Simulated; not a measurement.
# PdH8Rb4, r2SCAN: a self-consistent calculation at fixed positions

Program: an electronic-structure code (development build), plane waves with its own PAW datasets. The cell is a crystal's, with a point defect. It was generated, and needn't be a real material.

## Input

Lengths are in Å, energies in eV and positions fractional. Keys for the starting density, mixing and convergence are left out.

```yaml
crystal:
  lattice:
    - [5.799809, -0.100876, -0.032178]
    - [-0.100876, 5.842376, -0.029167]
    - [-0.046911, -0.042522, 8.572727]
  atoms:
    - { symbol: Pd, position: [0.992359, 0.011512, 0.003066] }
    - { symbol: H, position: [0.209873, 0.213599, 0.995003] }
    - { symbol: H, position: [0.309975, 0.711893, 0.49779] }
    - { symbol: H, position: [0.807435, 0.785819, 0.994617] }
    - { symbol: H, position: [0.70467, 0.303524, 0.484578] }
    - { symbol: H, position: [0.975964, 0.999588, 0.196398] }
    - { symbol: H, position: [0.490114, 0.496509, 0.691004] }
    - { symbol: H, position: [0.497319, 0.483637, 0.294051] }
    - { symbol: H, position: [0.999965, 0.996846, 0.804381] }
    - { symbol: Rb, position: [0.998417, 0.499997, 0.249523] }
    - { symbol: Rb, position: [0.001842, 0.491597, 0.757219] }
    - { symbol: Rb, position: [0.496944, 0.988581, 0.246608] }
    - { symbol: Rb, position: [0.514199, 0.013249, 0.758787] }
kpoints:
  mp_grid: { grid: [3, 3, 2], shift: [0.0, 0.0, 0.5] }
magnetization:
  spin_polarized: false
scf:
  occupations: { method: fermi_dirac }
  lower_state_search: "off"
hamiltonian:
  pseudopotentials: { kind: paw }
  xc: r2scan
basis:
  ecutwfc: 500
```

## Result

- Free energy: -20224.0334 eV per cell, -1555.6949 eV per atom (its zero depends on the PAW datasets)
- Energy extrapolated to zero smearing: -20224.0273 eV per cell
- Valence electrons: 62
- k-points at the start of the run: 9
- Spin: not polarised

Electrons near each atom are the smooth valence density's integral over a sphere (radii in Å: Pd 1.40, H 0.66, Rb 1.40). The spheres may overlap, only waves up to 11 Å⁻¹ are summed, and the values aren't ionic charges.

| Atom | Electrons |
|---|---|
| Pd 1 | 17.61 |
| H 2 | 0.66 |
| H 3 | 0.51 |
| H 4 | 0.67 |
| H 5 | 0.51 |
| H 6 | 0.68 |
| H 7 | 0.52 |
| H 8 | 0.52 |
| H 9 | 0.67 |
| Rb 10 | 7.46 |
| Rb 11 | 7.46 |
| Rb 12 | 7.46 |
| Rb 13 | 7.46 |

Long-wave Fourier components of the smooth valence density, as its integral over the cell times exp(-iG·r), in electrons:

| h k l | d, Å | Re | Im |
|---|---|---|---|
| 0 0 1 | 8.572 | 18.0 | -0.44 |
| 0 1 0 | 5.840 | 15.7 | -1.69 |
| 1 0 0 | 5.797 | 15.8 | 1.29 |
| 0 1 -1 | 4.849 | 16.4 | -0.92 |
| 1 0 -1 | 4.827 | 17.7 | 0.94 |
| 0 1 1 | 4.803 | 18.6 | -1.35 |
| 1 0 1 | 4.777 | 17.1 | 0.58 |
| 0 0 2 | 4.286 | -8.39 | 0.51 |
| 1 -1 0 | 4.187 | -4.96 | 2.35 |
| 1 1 0 | 4.044 | -4.52 | 0.06 |
| 1 -1 -1 | 3.764 | 16.1 | 1.73 |
| 1 -1 1 | 3.761 | 15.8 | 1.49 |
| 1 1 -1 | 3.679 | 10.5 | 0.28 |
| 1 1 1 | 3.637 | 8.26 | -0.39 |

This state isn't known to be the ground state.
